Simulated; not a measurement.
# CsZn4As3, a composed functional: a self-consistent calculation at fixed positions

Program: an electronic-structure code (development build), plane waves with its own PAW datasets. The cell matches entry 4326066 of the Crystallography Open Database, at 1.034 times its volume per atom.

## Input

Lengths are in Å, energies in eV and positions fractional. Keys for the starting density, mixing and convergence are left out.

```yaml
crystal:
  lattice:
    - [4.22507974, 0.0, 0.0]
    - [0.0, 4.22507974, 0.0]
    - [0.0, 0.0, 10.68781688]
  atoms:
    - { symbol: Cs, position: [0.0, 0.0, 0.5] }
    - { symbol: Zn, position: [0.0, 0.5, 0.15487] }
    - { symbol: Zn, position: [0.5, 0.0, 0.15487] }
    - { symbol: Zn, position: [0.0, 0.5, 0.84513] }
    - { symbol: Zn, position: [0.5, 0.0, 0.84513] }
    - { symbol: As, position: [0.5, 0.5, 0.28373] }
    - { symbol: As, position: [0.5, 0.5, 0.71627] }
    - { symbol: As, position: [0.0, 0.0, 0.0] }
kpoints:
  mp_grid: { grid: [4, 4, 2], shift: [0.5, 0.5, 0.0] }
magnetization:
  spin_polarized: false
scf:
  occupations: { method: methfessel_paxton, width: 0.1895 }
  lower_state_search: "off"
hamiltonian:
  pseudopotentials: { kind: paw }
  xc: { exchange: rpbe, correlation: lyp }
basis:
  ecutwfc: 420
```

## Result

- Free energy: -33563.0398 eV per cell, -4195.3800 eV per atom (its zero depends on the PAW datasets)
- Energy extrapolated to zero smearing: -33563.0398 eV per cell
- Valence electrons: 102
- k-points at the start of the run: 6
- Spin: not polarised

Electrons near each atom are the smooth valence density's integral over a sphere (radii in Å: Cs 1.40, Zn 1.40, As 1.40). The spheres may overlap, only waves up to 11 Å⁻¹ are summed, and the values aren't ionic charges.

| Atom | Electrons |
|---|---|
| Cs 1 | 6.76 |
| Zn 2 | 11.23 |
| Zn 3 | 11.23 |
| Zn 4 | 11.23 |
| Zn 5 | 11.23 |
| As 6 | 14.20 |
| As 7 | 14.20 |
| As 8 | 14.24 |

Long-wave Fourier components of the smooth valence density, as its integral over the cell times exp(-iG·r), in electrons:

| h k l | d, Å | Re | Im |
|---|---|---|---|
| 0 0 1 | 10.688 | 26.3 | 0.00 |
| 0 0 2 | 5.344 | -20.2 | 0.00 |
| 0 1 0 | 4.225 | -7.31 | 0.00 |
| 1 0 0 | 4.225 | -7.31 | 0.00 |
| 0 1 1 | 3.929 | 12.2 | 0.00 |
| 0 1 -1 | 3.929 | 12.2 | 0.00 |
| 1 0 1 | 3.929 | 12.2 | 0.00 |
| 1 0 -1 | 3.929 | 12.2 | 0.00 |
| 0 0 3 | 3.563 | -15.2 | 0.00 |
| 0 1 2 | 3.314 | 34.0 | 0.00 |
| 0 1 -2 | 3.314 | 34.0 | 0.00 |
| 1 0 2 | 3.314 | 34.0 | 0.00 |
| 1 0 -2 | 3.314 | 34.0 | 0.00 |
| 1 1 0 | 2.988 | -0.38 | 0.00 |

This state isn't known to be the ground state.
